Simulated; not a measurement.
# Cs2YCl6Na, a composed functional: a self-consistent calculation at fixed positions

Program: an electronic-structure code (development build), plane waves with its own PAW datasets. The cell matches entry 4344487 of the Crystallography Open Database, at 0.972 times its volume per atom.

## Input

Lengths are in Å, energies in eV and positions fractional. Keys for the starting density, mixing and convergence are left out.

```yaml
crystal:
  lattice:
    - [0.0, 5.319939, 5.319939]
    - [5.319939, 0.0, 5.319939]
    - [5.319939, 5.319939, 0.0]
  atoms:
    - { symbol: Cs, position: [0.25, 0.25, 0.25] }
    - { symbol: Cs, position: [0.75, 0.75, 0.75] }
    - { symbol: "Y", position: [0.0, 0.0, 0.0] }
    - { symbol: Cl, position: [0.7561, 0.2439, 0.2439] }
    - { symbol: Cl, position: [0.2439, 0.7561, 0.2439] }
    - { symbol: Cl, position: [0.2439, 0.7561, 0.7561] }
    - { symbol: Cl, position: [0.7561, 0.2439, 0.7561] }
    - { symbol: Cl, position: [0.2439, 0.2439, 0.7561] }
    - { symbol: Cl, position: [0.7561, 0.7561, 0.2439] }
    - { symbol: Na, position: [0.5, 0.5, 0.5] }
kpoints:
  mp_grid: { grid: [3, 3, 3], shift: [0.0, 0.0, 0.0] }
magnetization:
  spin_polarized: false
scf:
  occupations: { method: fermi_dirac, width: 0.1118 }
  lower_state_search: "off"
hamiltonian:
  pseudopotentials: { kind: paw }
  xc: { exchange: { rpbe: 0.45, b88: 0.55 }, correlation: lyp }
total_charge: -2
basis:
  ecutwfc: 420
```

## Result

- Free energy: -23226.9098 eV per cell, -2322.6910 eV per atom (its zero depends on the PAW datasets)
- Energy extrapolated to zero smearing: -23226.7443 eV per cell
- Valence electrons: 82
- k-points at the start of the run: 4
- Spin: not polarised

Electrons near each atom are the smooth valence density's integral over a sphere (radii in Å: Cs 1.40, Y 1.40, Cl 1.28, Na 1.40). The spheres may overlap, only waves up to 11 Å⁻¹ are summed, and the values aren't ionic charges.

| Atom | Electrons |
|---|---|
| Cs 1 | 6.73 |
| Cs 2 | 6.73 |
| Y 3 | 9.26 |
| Cl 4 | 6.32 |
| Cl 5 | 6.32 |
| Cl 6 | 6.32 |
| Cl 7 | 6.32 |
| Cl 8 | 6.32 |
| Cl 9 | 6.32 |
| Na 10 | 8.35 |

Long-wave Fourier components of the smooth valence density, as its integral over the cell times exp(-iG·r), in electrons:

| h k l | d, Å | Re | Im |
|---|---|---|---|
| 0 1 0 | 6.143 | 2.19 | 0.00 |
| 1 0 0 | 6.143 | 2.19 | 0.00 |
| 1 1 1 | 6.143 | 2.19 | 0.00 |
| 0 0 1 | 6.143 | 2.19 | 0.00 |
| 0 1 1 | 5.320 | 15.7 | 0.00 |
| 1 0 1 | 5.320 | 15.7 | 0.00 |
| 1 1 0 | 5.320 | 15.7 | 0.00 |
| 1 2 1 | 3.762 | 13.3 | 0.00 |
| 1 -1 0 | 3.762 | 13.3 | 0.00 |
| 2 1 1 | 3.762 | 13.3 | 0.00 |
| 0 1 -1 | 3.762 | 13.3 | 0.00 |
| 1 0 -1 | 3.762 | 13.3 | 0.00 |
| 1 1 2 | 3.762 | 13.3 | 0.00 |
| 0 2 1 | 3.208 | -1.33 | 0.00 |

This state isn't known to be the ground state.
